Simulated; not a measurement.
# SC2O2, r2SCAN: a self-consistent calculation at fixed positions

Program: an electronic-structure code (development build), plane waves with its own PAW datasets. The system is an isolated atom, molecule or cluster in a periodic box.

## Input

Lengths are in Å, energies in eV and positions fractional. Keys for the starting density, mixing and convergence are left out.

```yaml
crystal:
  lattice:
    - [13.057856, 0.0, 0.0]
    - [0.0, 17.500445, 0.0]
    - [0.0, 0.0, 12.149133]
  atoms:
    - { symbol: S, position: [0.498735912, 0.499324063, 0.499119443] }
    - { symbol: C, position: [0.470110974, 0.403237415, 0.497919524] }
    - { symbol: O, position: [0.457118114, 0.341076038, 0.508690694] }
    - { symbol: C, position: [0.524438996, 0.594873066, 0.491309306] }
    - { symbol: O, position: [0.542881886, 0.658923962, 0.491311646] }
kpoints:
  mp_grid: { grid: [1, 1, 1], shift: [0.0, 0.0, 0.0] }
magnetization:
  spin_polarized: false
scf:
  occupations: { method: fermi_dirac }
  lower_state_search: "off"
hamiltonian:
  pseudopotentials: { kind: paw }
  xc: r2scan
basis:
  ecutwfc: 500
```

## Result

- Free energy: -2540.2907 eV per cell, -508.0581 eV per atom (its zero depends on the PAW datasets)
- Energy extrapolated to zero smearing: -2540.2907 eV per cell
- Valence electrons: 26
- k-points at the start of the run: 1
- Spin: not polarised

Electrons near each atom are the smooth valence density's integral over a sphere (radii in Å: S 1.32, C 1.06, O 0.95). The spheres may overlap, only waves up to 11 Å⁻¹ are summed, and the values aren't ionic charges.

| Atom | Electrons |
|---|---|
| S 1 | 6.03 |
| C 2 | 5.22 |
| O 3 | 6.07 |
| C 4 | 5.03 |
| O 5 | 5.99 |

Long-wave Fourier components of the smooth valence density, as its integral over the cell times exp(-iG·r), in electrons:

| h k l | d, Å | Re | Im |
|---|---|---|---|
| 0 1 0 | 17.500 | -18.7 | -0.04 |
| 1 0 0 | 13.058 | -24.7 | -0.17 |
| 0 0 1 | 12.149 | -25.1 | -0.29 |
| 1 1 0 | 10.466 | 14.5 | 0.17 |
| 1 -1 0 | 10.466 | 21.1 | 0.11 |
| 0 1 1 | 9.980 | 18.6 | 0.28 |
| 0 1 -1 | 9.980 | 17.4 | -0.20 |
| 1 0 1 | 8.895 | 24.0 | 0.44 |
| 1 0 -1 | 8.895 | 23.7 | -0.11 |
| 0 2 0 | 8.750 | 3.33 | 0.05 |
| 1 1 1 | 7.929 | -14.6 | -0.38 |
| 1 1 -1 | 7.929 | -13.2 | 0.04 |
| 1 -1 1 | 7.929 | -19.9 | -0.36 |
| 1 -1 -1 | 7.929 | -20.9 | 0.15 |

This state isn't known to be the ground state.
